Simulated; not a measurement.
# Pb4Au4Hg2, r2SCAN: a self-consistent calculation at fixed positions

Program: an electronic-structure code (development build), plane waves with its own PAW datasets. The cell is a known structure type with other elements put in, then strained and with its atoms displaced. It was generated, and needn't be a real material.

## Input

Lengths are in Å, energies in eV and positions fractional. Keys for the starting density, mixing and convergence are left out.

```yaml
crystal:
  lattice:
    - [8.053432, -0.099376, 0.098664]
    - [-0.099376, 8.227827, -0.14255]
    - [0.046956, -0.067842, 4.044936]
  atoms:
    - { symbol: Pb, position: [0.175763, 0.671042, 0.496007] }
    - { symbol: Pb, position: [0.318271, 0.169327, 0.492419] }
    - { symbol: Pb, position: [0.823223, 0.33163, 0.500821] }
    - { symbol: Pb, position: [0.679487, 0.83186, 0.511455] }
    - { symbol: Au, position: [0.633501, 0.121303, 0.007085] }
    - { symbol: Au, position: [0.872055, 0.627224, 0.979829] }
    - { symbol: Au, position: [0.383075, 0.876577, 0.018489] }
    - { symbol: Au, position: [0.132606, 0.3761, 0.006982] }
    - { symbol: Hg, position: [0.008527, 0.991423, 0.002582] }
    - { symbol: Hg, position: [0.496847, 0.499207, 0.989238] }
kpoints:
  mp_grid: { grid: [3, 3, 5], shift: [0.5, 0.5, 0.0] }
magnetization:
  spin_polarized: false
scf:
  occupations: { method: gaussian, width: 0.107 }
  lower_state_search: "off"
hamiltonian:
  pseudopotentials: { kind: paw }
  xc: r2scan
basis:
  ecutwfc: 500
```

## Result

- Free energy: -127992.9001 eV per cell, -12799.2900 eV per atom (its zero depends on the PAW datasets)
- Energy extrapolated to zero smearing: -127992.8832 eV per cell
- Valence electrons: 172
- k-points at the start of the run: 23
- Spin: not polarised

Electrons near each atom are the smooth valence density's integral over a sphere (radii in Å: Pb 1.40, Au 1.40, Hg 1.40). The spheres may overlap, only waves up to 11 Å⁻¹ are summed, and the values aren't ionic charges.

| Atom | Electrons |
|---|---|
| Pb 1 | 11.88 |
| Pb 2 | 11.88 |
| Pb 3 | 11.88 |
| Pb 4 | 11.89 |
| Au 5 | 17.79 |
| Au 6 | 17.78 |
| Au 7 | 17.80 |
| Au 8 | 17.77 |
| Hg 9 | 18.49 |
| Hg 10 | 18.49 |

Long-wave Fourier components of the smooth valence density, as its integral over the cell times exp(-iG·r), in electrons:

| h k l | d, Å | Re | Im |
|---|---|---|---|
| 0 1 0 | 8.223 | 0.61 | 1.40 |
| 1 0 0 | 8.050 | -0.18 | -0.45 |
| 1 -1 0 | 5.822 | -6.67 | 0.21 |
| 1 1 0 | 5.685 | -8.60 | 1.14 |
| 0 2 0 | 4.111 | 10.9 | 2.07 |
| 0 0 1 | 4.042 | 49.8 | -0.30 |
| 2 0 0 | 4.025 | 4.54 | -1.20 |
| 1 -2 0 | 3.697 | -13.3 | -0.85 |
| 0 1 -1 | 3.677 | 1.98 | 4.26 |
| 2 -1 0 | 3.650 | 14.5 | -5.70 |
| 1 0 1 | 3.647 | -4.54 | 0.68 |
| 1 2 0 | 3.627 | 10.9 | -0.83 |
| 2 1 0 | 3.582 | -13.0 | 1.17 |
| 0 1 1 | 3.580 | -1.30 | -2.46 |

This state isn't known to be the ground state.
